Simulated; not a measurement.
# N4B2Zr6, a composed functional: a self-consistent calculation at fixed positions

Program: an electronic-structure code (development build), plane waves with its own PAW datasets. The cell is a known structure type with other elements put in, then strained and with its atoms displaced. It was generated, and needn't be a real material.

## Input

Lengths are in Å, energies in eV and positions fractional. Keys for the starting density, mixing and convergence are left out.

```yaml
crystal:
  lattice:
    - [5.056674, 0.010988, -0.005613]
    - [0.010988, 5.092232, -0.00176]
    - [-0.006357, -0.001993, 5.748968]
  atoms:
    - { symbol: "N", position: [0.197453, 0.185074, 0.990399] }
    - { symbol: "N", position: [0.292048, 0.70538, 0.511973] }
    - { symbol: "N", position: [0.818876, 0.793706, 0.004022] }
    - { symbol: "N", position: [0.689318, 0.284368, 0.470111] }
    - { symbol: B, position: [0.989844, 0.008335, 0.002449] }
    - { symbol: B, position: [0.504211, 0.489524, 0.498614] }
    - { symbol: Zr, position: [0.008819, 0.005341, 0.494544] }
    - { symbol: Zr, position: [0.485612, 0.500928, 0.008591] }
    - { symbol: Zr, position: [0.993124, 0.487437, 0.258535] }
    - { symbol: Zr, position: [0.028124, 0.503986, 0.732634] }
    - { symbol: Zr, position: [0.506039, 0.990134, 0.234092] }
    - { symbol: Zr, position: [0.460263, 0.002522, 0.745695] }
kpoints:
  mp_grid: { grid: [4, 4, 3], shift: [0.0, 0.5, 0.5] }
magnetization:
  spin_polarized: false
scf:
  occupations: { method: gaussian, width: 0.256 }
  lower_state_search: "off"
hamiltonian:
  pseudopotentials: { kind: paw }
  xc:
    exchange: { pbe: { weight: 1.0, kappa: 1.163, mu: 0.2372 } }
    correlation: pbe
basis:
  ecutwfc: 420
```

## Result

- Free energy: -27059.4312 eV per cell, -2254.9526 eV per atom (its zero depends on the PAW datasets)
- Energy extrapolated to zero smearing: -27059.3166 eV per cell
- Valence electrons: 98
- k-points at the start of the run: 24
- Spin: not polarised

Electrons near each atom are the smooth valence density's integral over a sphere (radii in Å: N 1.02, B 1.15, Zr 1.40). The spheres may overlap, only waves up to 11 Å⁻¹ are summed, and the values aren't ionic charges.

| Atom | Electrons |
|---|---|
| N 1 | 5.28 |
| N 2 | 5.20 |
| N 3 | 5.17 |
| N 4 | 5.23 |
| B 5 | 4.17 |
| B 6 | 3.73 |
| Zr 7 | 10.77 |
| Zr 8 | 10.62 |
| Zr 9 | 10.51 |
| Zr 10 | 10.52 |
| Zr 11 | 10.51 |
| Zr 12 | 10.54 |

Long-wave Fourier components of the smooth valence density, as its integral over the cell times exp(-iG·r), in electrons:

| h k l | d, Å | Re | Im |
|---|---|---|---|
| 0 0 1 | 5.749 | -0.81 | -1.24 |
| 0 1 0 | 5.092 | 0.78 | -0.48 |
| 1 0 0 | 5.057 | 0.64 | -4.64 |
| 0 1 -1 | 3.813 | -4.52 | 0.31 |
| 0 1 1 | 3.811 | -6.30 | 0.94 |
| 1 0 -1 | 3.801 | -13.2 | -0.32 |
| 1 0 1 | 3.793 | -3.01 | 0.46 |
| 1 1 0 | 3.596 | -8.86 | -0.60 |
| 1 -1 0 | 3.580 | -9.52 | -0.33 |
| 1 1 -1 | 3.051 | -10.8 | 1.11 |
| 1 1 1 | 3.046 | -11.7 | -0.48 |
| 1 -1 -1 | 3.041 | 11.8 | 0.24 |
| 1 -1 1 | 3.038 | 14.0 | 0.49 |
| 0 0 2 | 2.874 | 4.48 | -1.36 |

This state isn't known to be the ground state.
